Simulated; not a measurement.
# N6La3V2, a composed functional: a self-consistent calculation at fixed positions

Program: an electronic-structure code (development build), plane waves with its own PAW datasets. The cell is strained, with displaced atoms. It was generated, and needn't be a real material.

## Input

Lengths are in Å, energies in eV and positions fractional. Keys for the starting density, mixing and convergence are left out.

```yaml
crystal:
  lattice:
    - [-0.022718, 3.982876, -0.011055]
    - [3.984486, -0.022718, 0.001917]
    - [1.975922, 2.008693, -10.312147]
  atoms:
    - { symbol: "N", position: [0.932848, 0.404605, 0.157054] }
    - { symbol: "N", position: [0.397877, 0.904695, 0.177671] }
    - { symbol: "N", position: [0.094211, 0.60776, 0.817911] }
    - { symbol: "N", position: [0.603152, 0.090497, 0.811836] }
    - { symbol: La, position: [0.0119, 0.02487, 0.013115] }
    - { symbol: V, position: [0.43171, 0.426519, 0.215887] }
    - { symbol: V, position: [0.591634, 0.621426, 0.793166] }
    - { symbol: "N", position: [0.285206, 0.237131, 0.406741] }
    - { symbol: "N", position: [0.684791, 0.689908, 0.619065] }
    - { symbol: La, position: [0.861269, 0.821755, 0.349366] }
    - { symbol: La, position: [0.190465, 0.238286, 0.619054] }
kpoints:
  mp_grid: { grid: [5, 5, 2], shift: [0.5, 0.0, 0.5] }
magnetization:
  spin_polarized: false
scf:
  occupations: { method: fermi_dirac }
  lower_state_search: "off"
hamiltonian:
  pseudopotentials: { kind: paw }
  xc: { exchange: { rpbe: 0.25, pbe: 0.75 }, correlation: lyp }
basis:
  ecutwfc: 420
```

## Result

- Free energy: -26890.9176 eV per cell, -2444.6289 eV per atom (its zero depends on the PAW datasets)
- Energy extrapolated to zero smearing: -26890.8485 eV per cell
- Valence electrons: 89
- k-points at the start of the run: 25
- Spin: not polarised

Electrons near each atom are the smooth valence density's integral over a sphere (radii in Å: N 1.02, La 1.40, V 1.40). The spheres may overlap, only waves up to 11 Å⁻¹ are summed, and the values aren't ionic charges.

| Atom | Electrons |
|---|---|
| N 1 | 4.88 |
| N 2 | 4.92 |
| N 3 | 4.81 |
| N 4 | 4.81 |
| La 5 | 8.27 |
| V 6 | 12.87 |
| V 7 | 13.25 |
| N 8 | 4.85 |
| N 9 | 4.86 |
| La 10 | 8.27 |
| La 11 | 8.31 |

Long-wave Fourier components of the smooth valence density, as its integral over the cell times exp(-iG·r), in electrons:

| h k l | d, Å | Re | Im |
|---|---|---|---|
| 0 0 1 | 10.307 | 3.84 | -1.13 |
| 0 0 2 | 5.154 | -22.3 | -2.01 |
| 1 0 1 | 3.914 | -6.72 | -0.03 |
| 0 1 0 | 3.913 | -7.78 | 0.93 |
| 0 1 1 | 3.911 | -6.84 | 0.14 |
| 1 0 0 | 3.906 | -7.10 | -1.08 |
| 1 0 2 | 3.454 | 12.5 | -3.22 |
| 0 1 -1 | 3.448 | 8.01 | 3.00 |
| 0 1 2 | 3.445 | 8.43 | -3.01 |
| 1 0 -1 | 3.438 | 8.24 | 3.42 |
| 0 0 3 | 3.436 | -11.0 | -1.07 |
| 1 0 3 | 2.872 | 18.9 | -1.99 |
| 0 1 -2 | 2.866 | 19.4 | -7.58 |
| 0 1 3 | 2.864 | 16.7 | -4.05 |

This state isn't known to be the ground state.
